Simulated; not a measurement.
# Bi10Sb2, PBE: a self-consistent calculation at fixed positions

Program: an electronic-structure code (development build), plane waves with its own PAW datasets. The cell is a known structure type with other elements put in, then strained and with its atoms displaced. It was generated, and needn't be a real material.

## Input

Lengths are in Å, energies in eV and positions fractional. Keys for the starting density, mixing and convergence are left out.

```yaml
crystal:
  lattice:
    - [0.00828, 6.074615, 0.010554]
    - [6.801038, 0.009254, 0.003933]
    - [-1.979305, 3.022063, -7.170715]
  atoms:
    - { symbol: Bi, position: [0.761497, 0.755378, 0.491437] }
    - { symbol: Bi, position: [0.209096, 0.235015, 0.479379] }
    - { symbol: Sb, position: [0.001018, 0.022189, 0.994428] }
    - { symbol: Sb, position: [0.470047, 0.540277, 0.993743] }
    - { symbol: Bi, position: [0.983372, 0.977472, 0.716977] }
    - { symbol: Bi, position: [0.142834, 0.579084, 0.361795] }
    - { symbol: Bi, position: [0.983402, 0.094246, 0.320294] }
    - { symbol: Bi, position: [0.825615, 0.459891, 0.658463] }
    - { symbol: Bi, position: [0.356287, 0.186901, 0.892997] }
    - { symbol: Bi, position: [0.726469, 0.349514, 0.121387] }
    - { symbol: Bi, position: [0.642217, 0.837269, 0.122057] }
    - { symbol: Bi, position: [0.245385, 0.708944, 0.866601] }
kpoints:
  mp_grid: { grid: [3, 3, 3], shift: [0.0, 0.0, 0.0] }
magnetization:
  spin_polarized: false
scf:
  occupations: { method: fermi_dirac }
  lower_state_search: "off"
hamiltonian:
  pseudopotentials: { kind: paw }
  xc: pbe
basis:
  ecutwfc: 420
```

## Result

- Free energy: -136898.1299 eV per cell, -11408.1775 eV per atom (its zero depends on the PAW datasets)
- Energy extrapolated to zero smearing: -136898.0234 eV per cell
- Valence electrons: 180
- k-points at the start of the run: 14
- Spin: not polarised

Electrons near each atom are the smooth valence density's integral over a sphere (radii in Å: Bi 1.40, Sb 1.40). The spheres may overlap, only waves up to 11 Å⁻¹ are summed, and the values aren't ionic charges.

| Atom | Electrons |
|---|---|
| Bi 1 | 13.30 |
| Bi 2 | 13.52 |
| Sb 3 | 14.65 |
| Sb 4 | 13.98 |
| Bi 5 | 13.46 |
| Bi 6 | 13.41 |
| Bi 7 | 13.54 |
| Bi 8 | 13.35 |
| Bi 9 | 13.28 |
| Bi 10 | 13.13 |
| Bi 11 | 13.24 |
| Bi 12 | 13.39 |

Long-wave Fourier components of the smooth valence density, as its integral over the cell times exp(-iG·r), in electrons:

| h k l | d, Å | Re | Im |
|---|---|---|---|
| 0 0 1 | 7.175 | 14.7 | 0.32 |
| 0 1 0 | 6.554 | 2.43 | 0.19 |
| 0 1 -1 | 5.648 | 9.47 | -0.73 |
| 1 0 0 | 5.601 | 24.8 | 1.59 |
| 1 0 1 | 5.587 | -18.9 | -2.08 |
| 1 1 0 | 4.500 | 16.4 | -7.74 |
| 1 -1 1 | 4.485 | 21.6 | 1.64 |
| 0 1 1 | 4.301 | 2.69 | 2.67 |
| 1 1 1 | 4.052 | 36.8 | 5.83 |
| 1 -1 0 | 4.052 | 33.8 | 5.74 |
| 1 0 -1 | 3.764 | -35.5 | -3.99 |
| 1 0 2 | 3.752 | 34.5 | 2.80 |
| 1 1 -1 | 3.610 | 32.3 | -4.84 |
| 1 -1 2 | 3.595 | 22.6 | 6.08 |

This state isn't known to be the ground state.
